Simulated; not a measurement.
# B2Lu, LDA: a self-consistent calculation at fixed positions

Program: an electronic-structure code (development build), plane waves with its own PAW datasets. The cell is strained, with displaced atoms. It was generated, and needn't be a real material.

## Input

Lengths are in Å, energies in eV and positions fractional. Keys for the starting density, mixing and convergence are left out.

```yaml
crystal:
  lattice:
    - [3.166404, -0.005265, -0.003144]
    - [-1.587761, 2.745268, 0.005593]
    - [-0.003591, 0.005304, 3.594203]
  atoms:
    - { symbol: B, position: [0.358404, 0.678395, 0.486141] }
    - { symbol: B, position: [0.695311, 0.368067, 0.528834] }
    - { symbol: Lu, position: [0.986077, 0.964317, 0.989694] }
kpoints:
  mp_grid: { grid: [7, 7, 5], shift: [0.5, 0.5, 0.0] }
magnetization:
  spin_polarized: false
scf:
  occupations: { method: gaussian, width: 0.0111 }
  lower_state_search: "off"
hamiltonian:
  pseudopotentials: { kind: paw }
  xc: lda
basis:
  ecutwfc: 420
```

## Result

- Free energy: -14794.5796 eV per cell, -4931.5265 eV per atom (its zero depends on the PAW datasets)
- Energy extrapolated to zero smearing: -14794.5796 eV per cell
- Valence electrons: 31
- k-points at the start of the run: 123
- Spin: not polarised

Electrons near each atom are the smooth valence density's integral over a sphere (radii in Å: B 1.15, Lu 1.40). The spheres may overlap, only waves up to 11 Å⁻¹ are summed, and the values aren't ionic charges.

| Atom | Electrons |
|---|---|
| B 1 | 3.20 |
| B 2 | 3.22 |
| Lu 3 | 23.43 |

Long-wave Fourier components of the smooth valence density, as the integral over the cell of the density times exp(-iG·r), in electrons:

| h k l | d, Å | Re | Im |
|---|---|---|---|
| 0 0 1 | 3.594 | 15.4 | 1.42 |
| 1 -1 0 | 2.746 | 15.0 | -2.20 |
| 0 1 0 | 2.743 | 14.5 | 3.85 |
| 1 0 0 | 2.738 | 15.0 | 1.64 |
| 1 -1 -1 | 2.186 | 13.8 | -2.70 |
| 0 1 1 | 2.183 | 14.0 | 3.66 |
| 1 -1 1 | 2.179 | 14.4 | -1.04 |
| 1 0 -1 | 2.179 | 14.5 | 0.19 |
| 1 0 1 | 2.178 | 13.9 | 1.93 |
| 0 1 -1 | 2.177 | 14.1 | 2.08 |
| 0 0 2 | 1.797 | 11.5 | 1.35 |
| 1 -2 0 | 1.586 | 8.89 | -3.26 |
| 2 -1 0 | 1.583 | 9.43 | -0.49 |
| 1 1 0 | 1.581 | 9.00 | 2.77 |

This state isn't known to be the ground state.
